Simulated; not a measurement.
# AuCrS2, PBE0: a self-consistent calculation at fixed positions

Program: an electronic-structure code (development build), plane waves with its own PAW datasets. The cell is strained, with displaced atoms. It was generated, and needn't be a real material.

## Input

Lengths are in Å, energies in eV and positions fractional. Keys for the starting density, mixing and convergence are left out.

```yaml
crystal:
  lattice:
    - [1.690635, 3.026685, 0.011183]
    - [-1.72849, 3.04854, 0.031461]
    - [-1.757534, 1.074044, 7.20217]
  atoms:
    - { symbol: Au, position: [0.783692, 0.335937, 0.52067] }
    - { symbol: Cr, position: [0.304447, 0.360061, 0.011803], spin: 3.0 }
    - { symbol: S, position: [0.932656, 0.135514, 0.853893] }
    - { symbol: S, position: [0.799078, 0.544873, 0.227454] }
kpoints:
  mp_grid: { grid: [6, 6, 3], shift: [0, 0, 0] }
magnetization:
  spin_polarized: true
scf:
  occupations: { method: fermi_dirac }
hamiltonian:
  pseudopotentials: { kind: paw }
  xc: pbe0
basis:
  ecutwfc: 420
```

## Result

- Free energy: -18333.8591 eV per cell, -4583.4648 eV per atom (its zero depends on the PAW datasets)
- Energy extrapolated to zero smearing: -18333.8591 eV per cell
- Valence electrons: 45
- k-points at the start of the run: 56
- Spin: collinear
- Total spin moment of the cell: about 3.0 μB

Electrons near each atom are the smooth valence density's integral over a sphere (radii in Å: Au 1.40, Cr 1.40, S 1.32). The spheres may overlap, only waves up to 11 Å⁻¹ are summed, and the values aren't ionic charges. The spin moments are the program's own, from other spheres that don't overlap.

| Atom | Electrons | Spin moment, μB |
|---|---|---|
| Au 1 | 17.98 | -0.01 |
| Cr 2 | 13.49 | 2.72 |
| S 3 | 5.64 | -0.07 |
| S 4 | 5.66 | -0.04 |

Long-wave Fourier components of the smooth valence density, as its integral over the cell times exp(-iG·r), in electrons:

| h k l | d, Å | Re | Im |
|---|---|---|---|
| 0 0 1 | 7.184 | -0.51 | 0.23 |
| 0 0 2 | 3.592 | 19.1 | -2.67 |
| 1 1 0 | 3.002 | 4.70 | -3.24 |
| 0 1 1 | 2.974 | 3.72 | 5.12 |
| 1 0 0 | 2.935 | 2.43 | 5.98 |
| 1 1 1 | 2.934 | -11.4 | 19.3 |
| 0 1 0 | 2.873 | -12.3 | -17.7 |
| 1 0 -1 | 2.860 | -3.36 | -19.9 |
| 0 1 2 | 2.637 | -10.6 | -11.2 |
| 1 1 -1 | 2.630 | -11.3 | 9.64 |
| 1 0 1 | 2.593 | -4.38 | -15.6 |
| 1 1 2 | 2.499 | 2.84 | 2.75 |
| 1 0 -2 | 2.446 | -2.63 | -1.36 |
| 0 1 -1 | 2.440 | -1.87 | -0.98 |

This state isn't known to be the ground state. A hybrid can settle in a wrong state on a partly filled d or f shell, so these values are doubtful.
